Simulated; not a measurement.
# I4Mo2, r2SCAN: a self-consistent calculation at fixed positions

Program: an electronic-structure code (development build), plane waves with its own PAW datasets. The cell is a known structure type with other elements put in, then strained and with its atoms displaced. It was generated, and needn't be a real material.

## Input

Lengths are in Å, energies in eV and positions fractional. Keys for the starting density, mixing and convergence are left out.

```yaml
crystal:
  lattice:
    - [0.036901, -0.105108, 6.361317]
    - [6.197524, -0.305269, 0.036839]
    - [2.793637, 5.693381, -3.260781]
  atoms:
    - { symbol: I, position: [0.105489, 0.102914, 0.234243] }
    - { symbol: I, position: [0.892999, 0.904253, 0.762954] }
    - { symbol: I, position: [0.389045, 0.343986, 0.753529] }
    - { symbol: I, position: [0.625707, 0.664202, 0.23624] }
    - { symbol: Mo, position: [0.255913, 0.020812, 0.00147] }
    - { symbol: Mo, position: [0.764293, 0.000742, 0.986057] }
kpoints:
  mp_grid: { grid: [4, 3, 3], shift: [0.5, 0.5, 0.5] }
magnetization:
  spin_polarized: false
scf:
  occupations: { method: fermi_dirac, width: 0.0635 }
  lower_state_search: "off"
hamiltonian:
  pseudopotentials: { kind: paw }
  xc: r2scan
basis:
  ecutwfc: 500
```

## Result

- Free energy: -40043.6058 eV per cell, -6673.9343 eV per atom (its zero depends on the PAW datasets)
- Energy extrapolated to zero smearing: -40043.5549 eV per cell
- Valence electrons: 96
- k-points at the start of the run: 18
- Spin: not polarised

Electrons near each atom are the smooth valence density's integral over a sphere (radii in Å: I 1.40, Mo 1.40). The spheres may overlap, only waves up to 11 Å⁻¹ are summed, and the values aren't ionic charges.

| Atom | Electrons |
|---|---|
| I 1 | 15.42 |
| I 2 | 15.42 |
| I 3 | 15.20 |
| I 4 | 15.17 |
| Mo 5 | 12.93 |
| Mo 6 | 13.15 |

Long-wave Fourier components of the smooth valence density, as the integral over the cell of the density times exp(-iG·r), in electrons:

| h k l | d, Å | Re | Im |
|---|---|---|---|
| 0 0 1 | 5.770 | 27.6 | 0.98 |
| 0 1 0 | 5.681 | 31.1 | -1.70 |
| 1 0 -1 | 5.648 | 0.92 | 1.35 |
| 1 0 0 | 5.494 | 1.97 | 1.05 |
| 0 1 1 | 5.235 | 31.0 | -0.29 |
| 1 1 0 | 4.450 | 1.84 | 0.30 |
| 1 -1 -1 | 4.409 | 0.98 | 0.28 |
| 1 1 -1 | 3.695 | 46.3 | -3.06 |
| 1 -1 0 | 3.587 | 47.1 | 0.19 |
| 1 -1 -2 | 3.426 | -40.5 | 1.45 |
| 0 1 -1 | 3.419 | 12.5 | -1.21 |
| 1 1 1 | 3.374 | -43.8 | 1.23 |
| 1 0 -2 | 3.340 | 1.99 | -1.68 |
| 1 0 1 | 3.245 | 1.62 | -0.32 |

This state isn't known to be the ground state.
